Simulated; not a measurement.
# FKP2S7, PBE: a self-consistent calculation at fixed positions

Program: an electronic-structure code (development build), plane waves with its own PAW datasets. The cell is a known structure type with other elements put in, at an estimated volume. It was generated, and needn't be a real material.

## Input

Lengths are in Å, energies in eV and positions fractional. Keys for the starting density, mixing and convergence are left out.

```yaml
crystal:
  lattice:
    - [4.279518, 4.81741, 0.0]
    - [4.279518, -4.81741, 0.0]
    - [0.880009, 0.0, -6.276716]
  atoms:
    - { symbol: F, position: [0.5, 0.5, 0.0] }
    - { symbol: K, position: [0.0962, 0.9038, 0.5] }
    - { symbol: P, position: [0.0484, 0.3548, 0.9204] }
    - { symbol: P, position: [0.6452, 0.9516, 0.0796] }
    - { symbol: S, position: [0.8191, 0.4725, 0.769] }
    - { symbol: S, position: [0.5275, 0.1809, 0.231] }
    - { symbol: S, position: [0.5124, 0.8556, 0.8219] }
    - { symbol: S, position: [0.1444, 0.4876, 0.1781] }
    - { symbol: S, position: [0.3128, 0.3676, 0.7164] }
    - { symbol: S, position: [0.6324, 0.6872, 0.2836] }
    - { symbol: S, position: [0.9772, 0.0228, 0.0] }
kpoints:
  mp_grid: { grid: [3, 3, 3], shift: [0.5, 0.5, 0.5] }
magnetization:
  spin_polarized: false
scf:
  occupations: { method: fermi_dirac }
  lower_state_search: "off"
hamiltonian:
  pseudopotentials: { kind: paw }
  xc: pbe
basis:
  ecutwfc: 420
```

## Result

- Free energy: -10170.2352 eV per cell, -924.5668 eV per atom (its zero depends on the PAW datasets)
- Energy extrapolated to zero smearing: -10170.0897 eV per cell
- Valence electrons: 68
- k-points at the start of the run: 10
- Spin: not polarised

Electrons near each atom are the smooth valence density's integral over a sphere (radii in Å: F 0.96, K 1.40, P 1.39, S 1.32). The spheres may overlap, only waves up to 11 Å⁻¹ are summed, and the values aren't ionic charges.

| Atom | Electrons |
|---|---|
| F 1 | 6.53 |
| K 2 | 7.80 |
| P 3 | 5.59 |
| P 4 | 5.59 |
| S 5 | 5.29 |
| S 6 | 5.29 |
| S 7 | 5.28 |
| S 8 | 5.28 |
| S 9 | 5.26 |
| S 10 | 5.26 |
| S 11 | 5.49 |

Long-wave Fourier components of the smooth valence density, as its integral over the cell times exp(-iG·r), in electrons:

| h k l | d, Å | Re | Im |
|---|---|---|---|
| 0 1 0 | 6.364 | -4.10 | 0.77 |
| 1 0 0 | 6.364 | -4.10 | -0.77 |
| 0 0 1 | 6.277 | 14.2 | 0.00 |
| 1 -1 0 | 4.817 | 8.93 | 3.87 |
| 0 1 1 | 4.722 | -4.65 | -8.45 |
| 1 0 1 | 4.722 | -4.65 | 8.45 |
| 0 1 -1 | 4.253 | -8.68 | -1.74 |
| 1 0 -1 | 4.253 | -8.68 | 1.74 |
| 1 1 0 | 4.238 | 0.97 | 0.00 |
| 1 -1 1 | 3.822 | 2.12 | 12.1 |
| 1 -1 -1 | 3.822 | 2.12 | 12.1 |
| 1 1 1 | 3.763 | 4.76 | 0.00 |
| 1 1 -1 | 3.306 | -6.40 | 0.00 |
| 0 2 0 | 3.182 | 11.8 | 9.73 |

This state isn't known to be the ground state.
